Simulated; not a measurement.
# Ga2TaI3, PBEsol: a self-consistent calculation at fixed positions

Program: an electronic-structure code (development build), plane waves with its own PAW datasets. The cell is a known structure type with other elements put in, at an estimated volume. It was generated, and needn't be a real material.

## Input

Lengths are in Å, energies in eV and positions fractional. Keys for the starting density, mixing and convergence are left out.

```yaml
crystal:
  lattice:
    - [3.777516, 6.542848, 0.0]
    - [-3.777516, 6.542848, 0.0]
    - [0.0, 0.0, 5.08023]
  atoms:
    - { symbol: Ga, position: [0.3333, 0.3334, 0.5] }
    - { symbol: Ga, position: [0.6666, 0.6667, 0.5] }
    - { symbol: Ta, position: [0.0, 0.0, 0.0] }
    - { symbol: I, position: [0.5, 0.5, 0.0] }
    - { symbol: I, position: [0.5, 0.0, 0.0] }
    - { symbol: I, position: [0.0, 0.5, 0.0] }
kpoints:
  mp_grid: { grid: [3, 3, 4], shift: [0.0, 0.0, 0.0] }
magnetization:
  spin_polarized: false
scf:
  occupations: { method: fermi_dirac }
  lower_state_search: "off"
hamiltonian:
  pseudopotentials: { kind: paw }
  xc: pbesol
basis:
  ecutwfc: 420
```

## Result

- Free energy: -39582.7765 eV per cell, -6597.1294 eV per atom (its zero depends on the PAW datasets)
- Energy extrapolated to zero smearing: -39582.6008 eV per cell
- Valence electrons: 90
- k-points at the start of the run: 12
- Spin: not polarised

Electrons near each atom are the smooth valence density's integral over a sphere (radii in Å: Ga 1.40, Ta 1.40, I 1.40). The spheres may overlap, only waves up to 11 Å⁻¹ are summed, and the values aren't ionic charges.

| Atom | Electrons |
|---|---|
| Ga 1 | 11.49 |
| Ga 2 | 11.49 |
| Ta 3 | 10.52 |
| I 4 | 15.00 |
| I 5 | 15.00 |
| I 6 | 15.00 |

Long-wave Fourier components of the smooth valence density, as its integral over the cell times exp(-iG·r), in electrons:

| h k l | d, Å | Re | Im |
|---|---|---|---|
| 0 1 0 | 6.543 | -15.9 | 0.00 |
| 1 0 0 | 6.543 | -15.9 | 0.00 |
| 1 1 0 | 6.543 | -15.9 | 0.00 |
| 0 0 1 | 5.080 | 29.4 | 0.00 |
| 0 1 1 | 4.013 | 6.11 | 0.00 |
| 0 1 -1 | 4.013 | 6.11 | 0.00 |
| 1 0 1 | 4.013 | 6.11 | 0.00 |
| 1 0 -1 | 4.013 | 6.11 | 0.00 |
| 1 1 1 | 4.013 | 6.11 | 0.00 |
| 1 1 -1 | 4.013 | 6.11 | 0.00 |
| 1 -1 0 | 3.777 | 16.1 | 0.01 |
| 1 2 0 | 3.777 | 16.1 | -0.01 |
| 2 1 0 | 3.777 | 16.1 | 0.01 |
| 0 2 0 | 3.271 | 30.2 | 0.01 |

This state isn't known to be the ground state.
